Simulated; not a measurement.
# S8Au2P2Sn2I8, r2SCAN: a self-consistent calculation at fixed positions

Program: an electronic-structure code (development build), plane waves with its own PAW datasets. The cell is a stack of two films. It was generated, and needn't be a real material.

## Input

Lengths are in Å, energies in eV and positions fractional. Keys for the starting density, mixing and convergence are left out.

```yaml
crystal:
  lattice:
    - [9.0791, -0.004035, -0.092101]
    - [0.197936, -6.339812, -0.117943]
    - [-0.136785, 0.242975, 13.748325]
  atoms:
    - { symbol: S, position: [0.247744, 0.672246, 0.109897] }
    - { symbol: S, position: [0.369254, 0.250622, 0.278053] }
    - { symbol: S, position: [0.601149, 0.440036, 0.09975] }
    - { symbol: S, position: [0.021505, 0.479468, 0.290356] }
    - { symbol: S, position: [0.532774, 0.951167, 0.125519] }
    - { symbol: S, position: [0.079983, 0.96099, 0.257271] }
    - { symbol: Au, position: [0.817557, 0.465139, 0.193104] }
    - { symbol: Au, position: [0.30368, 0.964937, 0.194996] }
    - { symbol: S, position: [0.895671, 0.699993, 0.073916] }
    - { symbol: S, position: [0.724516, 0.224009, 0.304586] }
    - { symbol: P, position: [0.062317, 0.711243, 0.18727] }
    - { symbol: P, position: [0.557083, 0.215681, 0.20325] }
    - { symbol: Sn, position: [0.791603, 0.989986, 0.488117] }
    - { symbol: Sn, position: [0.294108, 0.001274, 0.767089] }
    - { symbol: I, position: [0.040041, 0.244731, 0.488423] }
    - { symbol: I, position: [0.541859, 0.246427, 0.768497] }
    - { symbol: I, position: [0.793387, 0.735911, 0.625056] }
    - { symbol: I, position: [0.292694, 0.748241, 0.904772] }
    - { symbol: I, position: [0.539995, 0.247542, 0.488758] }
    - { symbol: I, position: [0.040262, 0.241521, 0.766666] }
    - { symbol: I, position: [0.291345, 0.750146, 0.628805] }
    - { symbol: I, position: [0.797516, 0.748571, 0.908607] }
kpoints:
  mp_grid: { grid: [2, 3, 2], shift: [0.0, 0.5, 0.5] }
magnetization:
  spin_polarized: false
scf:
  occupations: { method: fermi_dirac }
  lower_state_search: "off"
hamiltonian:
  pseudopotentials: { kind: paw }
  xc: r2scan
basis:
  ecutwfc: 500
```

## Result

- Free energy: -107392.3878 eV per cell, -4881.4722 eV per atom (its zero depends on the PAW datasets)
- Energy extrapolated to zero smearing: -107392.2879 eV per cell
- Valence electrons: 260
- k-points at the start of the run: 6
- Spin: not polarised

Electrons near each atom are the smooth valence density's integral over a sphere (radii in Å: S 1.32, Au 1.40, P 1.39, Sn 1.40, I 1.40). The spheres may overlap, only waves up to 11 Å⁻¹ are summed, and the values aren't ionic charges.

| Atom | Electrons |
|---|---|
| S 1 | 5.67 |
| S 2 | 5.68 |
| S 3 | 5.44 |
| S 4 | 5.48 |
| S 5 | 5.60 |
| S 6 | 5.87 |
| Au 7 | 18.15 |
| Au 8 | 18.45 |
| S 9 | 5.49 |
| S 10 | 5.50 |
| P 11 | 5.93 |
| P 12 | 5.78 |
| Sn 13 | 12.20 |
| Sn 14 | 12.40 |
| I 15 | 15.07 |
| I 16 | 15.05 |
| I 17 | 15.13 |
| I 18 | 15.18 |
| I 19 | 15.09 |
| I 20 | 15.07 |
| I 21 | 15.21 |
| I 22 | 15.04 |

Long-wave Fourier components of the smooth valence density, as its integral over the cell times exp(-iG·r), in electrons:

| h k l | d, Å | Re | Im |
|---|---|---|---|
| 0 0 1 | 13.739 | -7.27 | 5.08 |
| 1 0 0 | 9.073 | 2.18 | -0.40 |
| 1 0 -1 | 7.638 | -17.8 | -6.59 |
| 1 0 1 | 7.506 | 4.79 | -17.8 |
| 0 0 2 | 6.870 | -33.3 | -25.2 |
| 0 1 0 | 6.337 | 21.0 | 0.02 |
| 0 1 -1 | 5.835 | 0.56 | 27.2 |
| 0 1 1 | 5.677 | -26.9 | 49.6 |
| 1 0 -2 | 5.528 | 1.82 | 23.1 |
| 1 0 2 | 5.428 | 3.00 | 31.7 |
| 1 1 0 | 5.273 | -3.35 | -18.5 |
| 1 -1 0 | 5.121 | -27.5 | -42.3 |
| 1 1 -1 | 4.992 | 2.71 | -17.8 |
| 1 1 1 | 4.857 | -9.71 | -16.5 |

This state isn't known to be the ground state.
